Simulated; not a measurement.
# H8Na2Ga2, r2SCAN: a self-consistent calculation at fixed positions

Program: an electronic-structure code (development build), plane waves with its own PAW datasets. The cell matches entry 1536153 of the Crystallography Open Database, at 0.978 times its volume per atom.

## Input

Lengths are in Å, energies in eV and positions fractional. Keys for the starting density, mixing and convergence are left out.

```yaml
crystal:
  lattice:
    - [3.485788, 3.204664, 0.0]
    - [3.485788, -3.204664, 0.0]
    - [0.0, 0.0, -6.993113]
  atoms:
    - { symbol: H, position: [0.1744, 0.1998, 0.75] }
    - { symbol: H, position: [0.8256, 0.8002, 0.25] }
    - { symbol: H, position: [0.1998, 0.1744, 0.25] }
    - { symbol: H, position: [0.8002, 0.8256, 0.75] }
    - { symbol: H, position: [0.6911, 0.3089, 0.572] }
    - { symbol: H, position: [0.3089, 0.6911, 0.072] }
    - { symbol: H, position: [0.3089, 0.6911, 0.428] }
    - { symbol: H, position: [0.6911, 0.3089, 0.928] }
    - { symbol: Na, position: [0.3534, 0.6466, 0.75] }
    - { symbol: Na, position: [0.6466, 0.3534, 0.25] }
    - { symbol: Ga, position: [0.839, 0.161, 0.75] }
    - { symbol: Ga, position: [0.161, 0.839, 0.25] }
kpoints:
  mp_grid: { grid: [4, 4, 3], shift: [0.0, 0.0, 0.0] }
magnetization:
  spin_polarized: false
scf:
  occupations: { method: fermi_dirac }
  lower_state_search: "off"
hamiltonian:
  pseudopotentials: { kind: paw }
  xc: r2scan
basis:
  ecutwfc: 500
```

## Result

- Free energy: -10687.2681 eV per cell, -890.6057 eV per atom (its zero depends on the PAW datasets)
- Energy extrapolated to zero smearing: -10687.2681 eV per cell
- Valence electrons: 52
- k-points at the start of the run: 14
- Spin: not polarised

Electrons near each atom are the smooth valence density's integral over a sphere (radii in Å: H 0.66, Na 1.40, Ga 1.40). The spheres may overlap, only waves up to 11 Å⁻¹ are summed, and the values aren't ionic charges.

| Atom | Electrons |
|---|---|
| H 1 | 0.68 |
| H 2 | 0.68 |
| H 3 | 0.68 |
| H 4 | 0.68 |
| H 5 | 0.71 |
| H 6 | 0.71 |
| H 7 | 0.71 |
| H 8 | 0.71 |
| Na 9 | 8.20 |
| Na 10 | 8.20 |
| Ga 11 | 12.59 |
| Ga 12 | 12.59 |

Long-wave Fourier components of the smooth valence density, as its integral over the cell times exp(-iG·r), in electrons:

| h k l | d, Å | Re | Im |
|---|---|---|---|
| 0 1 0 | 4.718 | 2.44 | 0.00 |
| 1 0 0 | 4.718 | 2.44 | 0.00 |
| 0 1 1 | 3.911 | 7.35 | 0.00 |
| 0 1 -1 | 3.911 | -7.35 | 0.00 |
| 1 0 1 | 3.911 | -7.35 | 0.00 |
| 1 0 -1 | 3.911 | 7.35 | 0.00 |
| 0 0 2 | 3.497 | -34.8 | 0.00 |
| 1 1 0 | 3.486 | 34.5 | 0.00 |
| 1 -1 0 | 3.205 | -11.1 | 0.00 |
| 1 -1 1 | 2.913 | -28.3 | 0.00 |
| 1 -1 -1 | 2.913 | 28.3 | 0.00 |
| 0 1 2 | 2.809 | -3.18 | 0.00 |
| 0 1 -2 | 2.809 | -3.18 | 0.00 |
| 1 0 2 | 2.809 | -3.18 | 0.00 |

This state isn't known to be the ground state.
